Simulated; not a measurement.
# Tb2Al3Si2, r2SCAN +U: a self-consistent calculation at fixed positions

Program: an electronic-structure code (development build), plane waves with its own PAW datasets. The cell is a slab in vacuum. It was generated, and needn't be a real material.

## Input

Lengths are in Å, energies in eV and positions fractional. Keys for the starting density, mixing and convergence are left out.

```yaml
crystal:
  lattice:
    - [6.679399, 0.0, 0.0]
    - [0.974219, -5.449287, 0.0]
    - [0.0, 0.0, 12.903694]
  atoms:
    - { symbol: Tb, position: [0.702686, 0.040085, 0.23515], spin: 6.0 }
    - { symbol: Tb, position: [0.352709, 0.613032, 0.173572], spin: 6.0 }
    - { symbol: Al, position: [0.005226, 0.979244, 0.073675] }
    - { symbol: Al, position: [0.856066, 0.511739, 0.148908] }
    - { symbol: Al, position: [0.195146, 0.154356, 0.259784] }
    - { symbol: Si, position: [0.386483, 0.123852, 0.06869] }
    - { symbol: Si, position: [0.659662, 0.790232, 0.045582] }
kpoints:
  mp_grid: { grid: [3, 4, 1], shift: [0.0, 0.0, 0.0] }
magnetization:
  spin_polarized: true
scf:
  occupations: { method: gaussian, width: 0.0144 }
hamiltonian:
  pseudopotentials: { kind: paw }
  xc: r2scan
  hubbard:
    projectors: all-electron-ortho-atomic
    sites: [{ species: Tb, l: f, u_eff: 7.38 }]
basis:
  ecutwfc: 500
```

## Result

- Free energy: -22809.2939 eV per cell, -3258.4706 eV per atom (its zero depends on the PAW datasets)
- Energy extrapolated to zero smearing: -22809.2939 eV per cell
- Valence electrons: 55
- k-points at the start of the run: 7
- Spin: collinear
- Total spin moment of the cell: about 14.5 μB

Electrons near each atom are the smooth valence density's integral over a sphere (radii in Å: Tb 1.40, Al 1.40, Si 1.40). The spheres may overlap, only waves up to 11 Å⁻¹ are summed, and the values aren't ionic charges. The spin moments are the program's own, from other spheres that don't overlap.

| Atom | Electrons | Spin moment, μB |
|---|---|---|
| Tb 1 | 16.70 | 6.31 |
| Tb 2 | 16.66 | 6.31 |
| Al 3 | 1.86 | 0.07 |
| Al 4 | 2.02 | 0.01 |
| Al 5 | 1.82 | 0.08 |
| Si 6 | 3.18 | -0.01 |
| Si 7 | 3.39 | 0.06 |

Long-wave Fourier components of the smooth valence density, as its integral over the cell times exp(-iG·r), in electrons:

| h k l | d, Å | Re | Im |
|---|---|---|---|
| 0 0 1 | 12.904 | 21.2 | -43.2 |
| 1 0 0 | 6.575 | -14.8 | 2.69 |
| 0 0 2 | 6.452 | -22.7 | -24.2 |
| 1 0 1 | 5.858 | -2.97 | 9.35 |
| 1 0 -1 | 5.858 | -9.24 | -14.9 |
| 0 1 0 | 5.449 | 6.83 | 5.92 |
| 0 1 1 | 5.020 | 2.61 | -0.45 |
| 0 1 -1 | 5.020 | -5.05 | 11.1 |
| 1 1 0 | 4.614 | 8.64 | 15.0 |
| 1 0 2 | 4.605 | 1.48 | 2.72 |
| 1 0 -2 | 4.605 | 12.8 | -13.6 |
| 1 1 1 | 4.344 | 18.0 | -7.41 |
| 1 1 -1 | 4.344 | -11.9 | 11.3 |
| 0 0 3 | 4.301 | -17.4 | 11.6 |

This state isn't known to be the ground state. An open f shell has many self-consistent states, and a run often ends in a higher one.
